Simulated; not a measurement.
# Se4AuMoO10, r2SCAN: a self-consistent calculation at fixed positions

Program: an electronic-structure code (development build), plane waves with its own PAW datasets. The cell is a crystal's, with a point defect. It was generated, and needn't be a real material.

## Input

Lengths are in Å, energies in eV and positions fractional. Keys for the starting density, mixing and convergence are left out.

```yaml
crystal:
  lattice:
    - [0.108921, 5.473514, 0.100336]
    - [6.054806, -2.617066, -0.21362]
    - [2.400294, -0.080431, -7.036347]
  atoms:
    - { symbol: Se, position: [0.452119, 0.720815, 0.322062] }
    - { symbol: Se, position: [0.711041, 0.270829, 0.167552] }
    - { symbol: Se, position: [0.554118, 0.265662, 0.677377] }
    - { symbol: Se, position: [0.266194, 0.729969, 0.820458] }
    - { symbol: Au, position: [0.98715, 0.983895, 0.496137] }
    - { symbol: Mo, position: [0.99186, 0.99478, 0.012477] }
    - { symbol: O, position: [0.645754, 0.74608, 0.49534] }
    - { symbol: O, position: [0.889101, 0.25668, 0.98613] }
    - { symbol: O, position: [0.353317, 0.248749, 0.492127] }
    - { symbol: O, position: [0.111139, 0.749279, 0.996324] }
    - { symbol: O, position: [0.462193, 0.005396, 0.247088] }
    - { symbol: O, position: [0.545088, 0.998803, 0.750584] }
    - { symbol: O, position: [0.657939, 0.745204, 0.127688] }
    - { symbol: O, position: [0.906423, 0.257721, 0.36941] }
    - { symbol: O, position: [0.360707, 0.259842, 0.8629] }
    - { symbol: O, position: [0.096501, 0.733399, 0.630786] }
kpoints:
  mp_grid: { grid: [4, 3, 3], shift: [0.5, 0.5, 0.5] }
magnetization:
  spin_polarized: false
scf:
  occupations: { method: fermi_dirac }
  lower_state_search: "off"
hamiltonian:
  pseudopotentials: { kind: paw }
  xc: r2scan
basis:
  ecutwfc: 500
```

## Result

- Free energy: -45709.4326 eV per cell, -2856.8395 eV per atom (its zero depends on the PAW datasets)
- Energy extrapolated to zero smearing: -45709.2394 eV per cell
- Valence electrons: 157
- k-points at the start of the run: 18
- Spin: not polarised

Electrons near each atom are the smooth valence density's integral over a sphere (radii in Å: Se 1.40, Au 1.40, Mo 1.40, O 0.95). The spheres may overlap, only waves up to 11 Å⁻¹ are summed, and the values aren't ionic charges.

| Atom | Electrons |
|---|---|
| Se 1 | 16.50 |
| Se 2 | 16.40 |
| Se 3 | 16.70 |
| Se 4 | 16.90 |
| Au 5 | 18.40 |
| Mo 6 | 12.93 |
| O 7 | 5.88 |
| O 8 | 5.81 |
| O 9 | 5.73 |
| O 10 | 5.90 |
| O 11 | 5.94 |
| O 12 | 5.96 |
| O 13 | 5.79 |
| O 14 | 5.71 |
| O 15 | 5.76 |
| O 16 | 5.86 |

Long-wave Fourier components of the smooth valence density, as its integral over the cell times exp(-iG·r), in electrons:

| h k l | d, Å | Re | Im |
|---|---|---|---|
| 0 0 1 | 6.966 | -4.33 | -0.48 |
| 0 1 0 | 5.724 | 29.4 | 1.62 |
| 0 1 1 | 5.453 | -4.02 | -2.35 |
| 1 0 0 | 5.032 | -9.50 | 2.48 |
| 1 -1 0 | 4.841 | -10.1 | -1.93 |
| 1 -1 -1 | 4.362 | -41.5 | 3.36 |
| 1 0 1 | 4.330 | 30.4 | 0.95 |
| 1 0 -1 | 3.867 | -13.8 | -0.41 |
| 0 1 -1 | 3.817 | -4.62 | -0.94 |
| 1 -1 1 | 3.676 | 3.57 | -4.99 |
| 0 1 2 | 3.582 | -1.24 | -0.40 |
| 0 0 2 | 3.483 | 2.22 | -0.07 |
| 1 1 1 | 3.267 | -22.1 | -0.89 |
| 1 1 0 | 3.205 | 39.4 | 5.41 |

This state isn't known to be the ground state.
